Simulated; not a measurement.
# O6Ti2Co2Ni, PBE: a self-consistent calculation at fixed positions

Program: an electronic-structure code (development build), plane waves with its own PAW datasets. The cell is a crystal's, with a point defect. It was generated, and needn't be a real material.

## Input

Lengths are in Å, energies in eV and positions fractional. Keys for the starting density, mixing and convergence are left out.

```yaml
crystal:
  lattice:
    - [2.230575, -4.637547, 0.003238]
    - [0.135739, 3.016014, -4.293644]
    - [3.336557, 4.796413, -0.073337]
  atoms:
    - { symbol: O, position: [0.470655, 0.702254, 0.616447] }
    - { symbol: O, position: [0.283119, 0.09232, 0.65277] }
    - { symbol: O, position: [0.906637, 0.50926, 0.664474] }
    - { symbol: O, position: [0.5372, 0.266613, 0.356608] }
    - { symbol: O, position: [0.70774, 0.880092, 0.343283] }
    - { symbol: O, position: [0.171167, 0.538602, 0.394909] }
    - { symbol: Ti, position: [0.153562, 0.841311, 0.445549] }
    - { symbol: Ti, position: [0.840719, 0.127058, 0.582769] }
    - { symbol: Co, position: [0.364237, 0.649711, 0.093964] }
    - { symbol: Co, position: [0.670013, 0.358558, 0.945804] }
    - { symbol: Ni, position: [0.823264, 0.946774, 0.03027] }
kpoints:
  mp_grid: { grid: [4, 4, 4], shift: [0.5, 0.5, 0.5] }
magnetization:
  spin_polarized: false
scf:
  occupations: { method: fermi_dirac }
  lower_state_search: "off"
hamiltonian:
  pseudopotentials: { kind: paw }
  xc: pbe
basis:
  ecutwfc: 420
```

## Result

- Free energy: -24487.2730 eV per cell, -2226.1157 eV per atom (its zero depends on the PAW datasets)
- Energy extrapolated to zero smearing: -24487.0382 eV per cell
- Valence electrons: 112
- k-points at the start of the run: 32
- Spin: not polarised

Electrons near each atom are the smooth valence density's integral over a sphere (radii in Å: O 0.95, Ti 1.40, Co 1.39, Ni 1.38). The spheres may overlap, only waves up to 11 Å⁻¹ are summed, and the values aren't ionic charges.

| Atom | Electrons |
|---|---|
| O 1 | 5.78 |
| O 2 | 5.63 |
| O 3 | 5.67 |
| O 4 | 5.76 |
| O 5 | 5.69 |
| O 6 | 5.72 |
| Ti 7 | 13.08 |
| Ti 8 | 12.14 |
| Co 9 | 16.57 |
| Co 10 | 16.23 |
| Ni 11 | 18.04 |

Long-wave Fourier components of the smooth valence density, as its integral over the cell times exp(-iG·r), in electrons:

| h k l | d, Å | Re | Im |
|---|---|---|---|
| 0 0 1 | 4.803 | 4.52 | -4.12 |
| 1 -1 -1 | 4.380 | -1.93 | 11.4 |
| 0 1 0 | 4.271 | 4.20 | 8.65 |
| 1 0 0 | 4.200 | -5.23 | 14.3 |
| 0 1 1 | 3.891 | 7.40 | -0.36 |
| 1 0 -1 | 3.830 | -3.21 | 13.3 |
| 1 -1 0 | 3.708 | -5.94 | 11.7 |
| 1 -1 -2 | 2.908 | -26.4 | 10.8 |
| 0 1 -1 | 2.771 | -18.1 | 1.97 |
| 1 0 1 | 2.753 | -17.0 | 20.3 |
| 1 -2 -1 | 2.620 | 32.4 | 10.7 |
| 1 1 0 | 2.580 | 29.6 | 12.2 |
| 2 -1 -1 | 2.568 | 19.9 | 12.2 |
| 0 1 2 | 2.469 | 16.9 | -0.94 |

This state isn't known to be the ground state.
